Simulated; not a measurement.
# SCH, r2SCAN: a self-consistent calculation at fixed positions

Program: an electronic-structure code (development build), plane waves with its own PAW datasets. The system is an isolated atom, molecule or cluster in a periodic box.

## Input

Lengths are in Å, energies in eV and positions fractional. Keys for the starting density, mixing and convergence are left out.

```yaml
crystal:
  lattice:
    - [10.781291, 0.0, 0.0]
    - [0.0, 11.726136, 0.0]
    - [0.0, 0.0, 10.663272]
  atoms:
    - { symbol: S, position: [0.549058097, 0.577958916, 0.54877457] }
    - { symbol: C, position: [0.450941903, 0.47916406, 0.533083658], spin: 1.0 }
    - { symbol: H, position: [0.456314094, 0.422041084, 0.45122543] }
kpoints:
  mp_grid: { grid: [1, 1, 1], shift: [0.0, 0.0, 0.0] }
magnetization:
  spin_polarized: true
scf:
  occupations: { method: fermi_dirac }
hamiltonian:
  pseudopotentials: { kind: paw }
  xc: r2scan
basis:
  ecutwfc: 500
```

## Result

- Free energy: -1170.4586 eV per cell, -390.1529 eV per atom (its zero depends on the PAW datasets)
- Energy extrapolated to zero smearing: -1170.4585 eV per cell
- Valence electrons: 11
- k-points at the start of the run: 1
- Spin: collinear
- Total spin moment of the cell: about 1.0 μB

Electrons near each atom are the smooth valence density's integral over a sphere (radii in Å: S 1.32, C 1.06, H 0.66). The spheres may overlap, only waves up to 11 Å⁻¹ are summed, and the values aren't ionic charges. The spin moments are the program's own, from other spheres that don't overlap.

| Atom | Electrons | Spin moment, μB |
|---|---|---|
| S 1 | 5.62 | 0.09 |
| C 2 | 4.00 | 0.12 |
| H 3 | 0.84 | 0.04 |

Long-wave Fourier components of the smooth valence density, as its integral over the cell times exp(-iG·r), in electrons:

| h k l | d, Å | Re | Im |
|---|---|---|---|
| 0 1 0 | 11.726 | -9.69 | 1.75 |
| 1 0 0 | 10.781 | -9.89 | 0.25 |
| 0 0 1 | 10.663 | -9.96 | 2.28 |
| 1 1 0 | 7.937 | 7.71 | -1.61 |
| 1 -1 0 | 7.937 | 9.72 | 1.48 |
| 0 1 1 | 7.889 | 8.04 | -3.49 |
| 0 1 -1 | 7.889 | 9.55 | 0.47 |
| 1 0 1 | 7.582 | 8.70 | -2.20 |
| 1 0 -1 | 7.582 | 9.22 | 1.86 |
| 1 1 1 | 6.367 | -6.14 | 2.90 |
| 1 1 -1 | 6.367 | -7.89 | -0.22 |
| 1 -1 1 | 6.367 | -9.31 | 0.66 |
| 1 -1 -1 | 6.367 | -8.32 | -3.29 |
| 0 2 0 | 5.863 | 6.52 | -2.41 |

This state isn't known to be the ground state.
